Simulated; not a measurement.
# HgLu, r2SCAN: a self-consistent calculation at fixed positions

Program: an electronic-structure code (development build), plane waves with its own PAW datasets. The cell matches entry 1523433 of the Crystallography Open Database, at 1.043 times its volume per atom.

## Input

Lengths are in Å, energies in eV and positions fractional. Keys for the starting density, mixing and convergence are left out.

```yaml
crystal:
  lattice:
    - [3.658397, 0.0, 0.0]
    - [0.0, 3.658397, 0.0]
    - [0.0, 0.0, 3.658397]
  atoms:
    - { symbol: Hg, position: [0.0, 0.0, 0.0] }
    - { symbol: Lu, position: [0.5, 0.5, 0.5] }
kpoints:
  mp_grid: { grid: [5, 5, 5], shift: [0.0, 0.0, 0.0] }
magnetization:
  spin_polarized: false
scf:
  occupations: { method: tetrahedron }
  lower_state_search: "off"
hamiltonian:
  pseudopotentials: { kind: paw }
  xc: r2scan
basis:
  ecutwfc: 500
```

## Result

- Free energy: -28572.5030 eV per cell, -14286.2515 eV per atom (its zero depends on the PAW datasets)
- Valence electrons: 45
- k-points at the start of the run: 10
- Spin: not polarised

Electrons near each atom are the smooth valence density's integral over a sphere (radii in Å: Hg 1.40, Lu 1.40). The spheres may overlap, only waves up to 11 Å⁻¹ are summed, and the values aren't ionic charges.

| Atom | Electrons |
|---|---|
| Hg 1 | 18.70 |
| Lu 2 | 22.75 |

Long-wave Fourier components of the smooth valence density, as its integral over the cell times exp(-iG·r), in electrons:

| h k l | d, Å | Re | Im |
|---|---|---|---|
| 0 0 1 | 3.658 | -4.49 | 0.00 |
| 0 1 0 | 3.658 | -4.49 | 0.00 |
| 1 0 0 | 3.658 | -4.49 | 0.00 |
| 0 1 1 | 2.587 | 26.4 | 0.00 |
| 0 1 -1 | 2.587 | 26.4 | 0.00 |
| 1 0 1 | 2.587 | 26.4 | 0.00 |
| 1 0 -1 | 2.587 | 26.4 | 0.00 |
| 1 1 0 | 2.587 | 26.4 | 0.00 |
| 1 -1 0 | 2.587 | 26.4 | 0.00 |
| 1 1 1 | 2.112 | -5.00 | 0.00 |
| 1 1 -1 | 2.112 | -5.00 | 0.00 |
| 1 -1 1 | 2.112 | -5.00 | 0.00 |
| 1 -1 -1 | 2.112 | -5.00 | 0.00 |
| 0 0 2 | 1.829 | 18.0 | 0.00 |

This state isn't known to be the ground state.
